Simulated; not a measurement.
# F6CoSn, r2SCAN: a self-consistent calculation at fixed positions

Program: an electronic-structure code (development build), plane waves with its own PAW datasets. The cell is strained, with displaced atoms. It was generated, and needn't be a real material.

## Input

Lengths are in Å, energies in eV and positions fractional. Keys for the starting density, mixing and convergence are left out.

```yaml
crystal:
  lattice:
    - [5.086166, -0.000251, 0.002391]
    - [-2.5433, 4.393056, 0.002588]
    - [0.002276, -2.924723, 4.508674]
  atoms:
    - { symbol: F, position: [0.413158, 0.223315, 0.240076] }
    - { symbol: F, position: [0.026874, 0.448523, 0.244185] }
    - { symbol: F, position: [0.821773, 0.839877, 0.250665] }
    - { symbol: F, position: [0.598282, 0.77405, 0.750877] }
    - { symbol: F, position: [0.982405, 0.563395, 0.75222] }
    - { symbol: F, position: [0.185838, 0.167093, 0.757133] }
    - { symbol: Co, position: [0.495791, 0.002807, 0.507263] }
    - { symbol: Sn, position: [0.004559, 0.999854, 0.985604] }
kpoints:
  mp_grid: { grid: [4, 5, 4], shift: [0.5, 0.5, 0.0] }
magnetization:
  spin_polarized: false
scf:
  occupations: { method: fermi_dirac, width: 0.0517 }
  lower_state_search: "off"
hamiltonian:
  pseudopotentials: { kind: paw }
  xc: r2scan
basis:
  ecutwfc: 500
```

## Result

- Free energy: -16026.5458 eV per cell, -2003.3182 eV per atom (its zero depends on the PAW datasets)
- Energy extrapolated to zero smearing: -16026.4897 eV per cell
- Valence electrons: 73
- k-points at the start of the run: 40
- Spin: not polarised

Electrons near each atom are the smooth valence density's integral over a sphere (radii in Å: F 0.96, Co 1.39, Sn 1.40). The spheres may overlap, only waves up to 11 Å⁻¹ are summed, and the values aren't ionic charges.

| Atom | Electrons |
|---|---|
| F 1 | 6.76 |
| F 2 | 6.74 |
| F 3 | 6.73 |
| F 4 | 6.79 |
| F 5 | 6.77 |
| F 6 | 6.82 |
| Co 7 | 15.53 |
| Sn 8 | 13.61 |

Long-wave Fourier components of the smooth valence density, as the integral over the cell of the density times exp(-iG·r), in electrons:

| h k l | d, Å | Re | Im |
|---|---|---|---|
| 0 0 1 | 4.511 | -3.02 | 1.54 |
| 1 0 0 | 4.188 | 3.04 | -0.76 |
| 1 -1 0 | 4.186 | 2.50 | -1.25 |
| 0 1 -1 | 4.176 | 1.82 | -1.73 |
| 1 -1 1 | 3.690 | 18.9 | 0.75 |
| 0 1 0 | 3.688 | 19.5 | 0.09 |
| 1 0 -1 | 3.687 | 19.9 | -0.61 |
| 1 0 1 | 2.685 | 21.3 | -0.16 |
| 1 -1 -1 | 2.683 | 22.3 | -0.54 |
| 0 1 -2 | 2.678 | 22.0 | -1.15 |
| 2 -1 0 | 2.543 | 5.10 | 1.15 |
| 1 -2 1 | 2.538 | 6.21 | 0.16 |
| 1 1 -1 | 2.538 | 4.43 | 0.26 |
| 0 1 1 | 2.306 | -8.94 | 0.67 |

This state isn't known to be the ground state. Spin polarisation was switched off, and a magnetic state may lie much lower.
